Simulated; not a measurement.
# H2I4O2, PBE with spin-orbit coupling: a self-consistent calculation at fixed positions

Program: an electronic-structure code (development build), plane waves with its own PAW datasets. The cell is a known structure type with other elements put in, at an estimated volume, with no exact symmetry. It was generated, and needn't be a real material.

## Input

Lengths are in Å, energies in eV and positions fractional. Keys for the starting density, mixing and convergence are left out.

```yaml
crystal:
  lattice:
    - [0.00466135, 3.69330727, 0.00801122]
    - [7.35255449, -1.83741978, -0.01630614]
    - [1.91012048, -0.01255041, -6.89652771]
  atoms:
    - { symbol: H, position: [0.99914, 0.99258, 0.705766] }
    - { symbol: H, position: [0.982318, 0.003239, 0.288816] }
    - { symbol: I, position: [0.173893, 0.266979, 0.932886] }
    - { symbol: I, position: [0.871273, 0.751653, 0.07051] }
    - { symbol: I, position: [0.137327, 0.315325, 0.414466] }
    - { symbol: I, position: [0.819682, 0.697199, 0.579376] }
    - { symbol: O, position: [0.506133, 0.994709, 0.699792] }
    - { symbol: O, position: [0.511355, 0.995218, 0.285416] }
kpoints:
  mp_grid: { grid: [5, 3, 3], shift: [0.0, 0.5, 0.0] }
magnetization:
  noncollinear: true
  spin_orbit: true
scf:
  occupations: { method: fermi_dirac }
hamiltonian:
  pseudopotentials: { kind: paw_fr }
  xc: pbe
basis:
  ecutwfc: 420
```

## Result

- Free energy: -31218.1466 eV per cell, -3902.2683 eV per atom (its zero depends on the PAW datasets)
- Energy extrapolated to zero smearing: -31217.9719 eV per cell
- Valence electrons: 82
- k-points at the start of the run: 23
- Spin: spinor wavefunctions, with every site's spin moment under 0.01 μB

Electrons near each atom are the smooth valence density's integral over a sphere (radii in Å: H 0.66, I 1.40, O 0.95). The spheres may overlap, only waves up to 11 Å⁻¹ are summed, and the values aren't ionic charges.

| Atom | Electrons |
|---|---|
| H 1 | 0.37 |
| H 2 | 0.38 |
| I 3 | 14.85 |
| I 4 | 14.84 |
| I 5 | 14.83 |
| I 6 | 14.82 |
| O 7 | 5.23 |
| O 8 | 5.24 |

Long-wave Fourier components of the smooth valence density, as its integral over the cell times exp(-iG·r), in electrons:

| h k l | d, Å | Re | Im |
|---|---|---|---|
| 0 1 0 | 7.085 | 0.76 | 0.88 |
| 0 0 1 | 6.893 | -2.27 | -0.95 |
| 0 1 1 | 5.776 | 3.11 | -0.90 |
| 0 1 -1 | 4.387 | 4.99 | -0.57 |
| 1 0 0 | 3.577 | 16.9 | 0.38 |
| 1 -1 0 | 3.571 | 22.6 | 1.75 |
| 0 2 1 | 3.564 | -2.11 | 1.13 |
| 0 2 0 | 3.542 | -28.4 | 4.60 |
| 0 1 2 | 3.490 | 21.2 | -2.40 |
| 0 0 2 | 3.447 | 16.8 | -0.63 |
| 1 -1 -1 | 3.268 | 3.47 | -4.85 |
| 1 0 1 | 3.261 | 2.04 | -5.79 |
| 1 0 -1 | 3.095 | 4.59 | -0.85 |
| 1 -1 1 | 3.081 | 9.41 | -1.39 |

A later search on this cell and these settings reached a state 30 meV per atom lower, so the state above isn't the ground state.
